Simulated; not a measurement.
# SrCl2, r2SCAN: a self-consistent calculation at fixed positions

Program: an electronic-structure code (development build), plane waves with its own PAW datasets. The cell is strained, with displaced atoms. It was generated, and needn't be a real material.

## Input

Lengths are in Å, energies in eV and positions fractional. Keys for the starting density, mixing and convergence are left out.

```yaml
crystal:
  lattice:
    - [0.042358, 3.483999, 3.560349]
    - [3.558895, 0.074512, 3.528196]
    - [3.731181, 3.624131, -0.097774]
  atoms:
    - { symbol: Sr, position: [0.983576, 0.008446, 0.998977] }
    - { symbol: Cl, position: [0.222608, 0.232781, 0.261426] }
    - { symbol: Cl, position: [0.788916, 0.736684, 0.728859] }
kpoints:
  mp_grid: { grid: [5, 5, 4], shift: [0.5, 0.0, 0.0] }
magnetization:
  spin_polarized: false
scf:
  occupations: { method: gaussian, width: 0.0128 }
  lower_state_search: "off"
hamiltonian:
  pseudopotentials: { kind: paw }
  xc: r2scan
basis:
  ecutwfc: 500
```

## Result

- Free energy: -5730.5844 eV per cell, -1910.1948 eV per atom (its zero depends on the PAW datasets)
- Energy extrapolated to zero smearing: -5730.5844 eV per cell
- Valence electrons: 24
- k-points at the start of the run: 51
- Spin: not polarised

Electrons near each atom are the smooth valence density's integral over a sphere (radii in Å: Sr 1.40, Cl 1.28). The spheres may overlap, only waves up to 11 Å⁻¹ are summed, and the values aren't ionic charges.

| Atom | Electrons |
|---|---|
| Sr 1 | 7.91 |
| Cl 2 | 6.25 |
| Cl 3 | 6.26 |

Long-wave Fourier components of the smooth valence density, as its integral over the cell times exp(-iG·r), in electrons:

| h k l | d, Å | Re | Im |
|---|---|---|---|
| 0 0 1 | 4.287 | 5.32 | 0.01 |
| 1 1 1 | 4.136 | 5.00 | 0.24 |
| 1 0 0 | 4.068 | 8.13 | 0.56 |
| 0 1 0 | 4.023 | 6.16 | -0.31 |
| 0 1 1 | 3.617 | -3.27 | -1.40 |
| 1 1 0 | 3.591 | -3.12 | -0.24 |
| 1 0 1 | 3.512 | -3.21 | 0.65 |
| 1 1 2 | 2.598 | 9.36 | 0.92 |
| 1 0 -1 | 2.595 | 9.13 | 0.02 |
| 0 1 -1 | 2.532 | 8.93 | 0.13 |
| 1 2 1 | 2.505 | 8.65 | 0.96 |
| 2 1 1 | 2.490 | 8.39 | 0.84 |
| 1 -1 0 | 2.448 | 8.24 | -0.09 |
| 0 1 2 | 2.237 | 3.71 | -0.01 |

This state isn't known to be the ground state.
